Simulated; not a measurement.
# ScBi, HSE06: a self-consistent calculation at fixed positions

Program: an electronic-structure code (development build), plane waves with its own PAW datasets. The cell is a known structure type with other elements put in, at an estimated volume. It was generated, and needn't be a real material.

## Input

Lengths are in Å, energies in eV and positions fractional. Keys for the starting density, mixing and convergence are left out.

```yaml
crystal:
  lattice:
    - [4.309113, 0.0, 0.0]
    - [0.0, 4.309113, 0.0]
    - [0.0, 0.0, 5.351075]
  atoms:
    - { symbol: Sc, position: [0.5, 0.5, 0.5] }
    - { symbol: Bi, position: [0.0, 0.0, 0.0] }
kpoints:
  mp_grid: { grid: [3, 3, 2], shift: [0, 0, 0] }
magnetization:
  spin_polarized: false
scf:
  occupations: { method: fermi_dirac }
hamiltonian:
  pseudopotentials: { kind: paw }
  xc: hse06
basis:
  ecutwfc: 420
```

## Result

The hybrid ran on the mesh above. Its free energy and density were then corrected to a 4×4×4 mesh, by adding the change that a PBE run showed between the two meshes.

- Free energy: -14534.3214 eV per cell, -7267.1607 eV per atom (its zero depends on the PAW datasets)
- Valence electrons: 26
- k-points at the start of the run: 6
- Spin: not polarised

Electrons near each atom are the smooth valence density's integral over a sphere (radii in Å: Sc 1.40, Bi 1.40). The spheres may overlap, only waves up to 11 Å⁻¹ are summed, and the values aren't ionic charges.

| Atom | Electrons |
|---|---|
| Sc 1 | 8.98 |
| Bi 2 | 12.61 |

Long-wave Fourier components of the smooth valence density, as its integral over the cell times exp(-iG·r), in electrons:

| h k l | d, Å | Re | Im |
|---|---|---|---|
| 0 0 1 | 5.351 | 3.28 | 0.00 |
| 0 1 0 | 4.309 | 2.94 | 0.00 |
| 1 0 0 | 4.309 | 2.94 | 0.00 |
| 0 1 1 | 3.356 | 15.4 | 0.00 |
| 0 1 -1 | 3.356 | 15.4 | 0.00 |
| 1 0 1 | 3.356 | 15.4 | 0.00 |
| 1 0 -1 | 3.356 | 15.4 | 0.00 |
| 1 1 0 | 3.047 | 14.1 | 0.00 |
| 1 -1 0 | 3.047 | 14.1 | 0.00 |
| 0 0 2 | 2.675 | 12.5 | 0.00 |
| 1 1 1 | 2.648 | 1.18 | 0.00 |
| 1 1 -1 | 2.648 | 1.18 | 0.00 |
| 1 -1 1 | 2.648 | 1.18 | 0.00 |
| 1 -1 -1 | 2.648 | 1.18 | 0.00 |

This state isn't known to be the ground state.
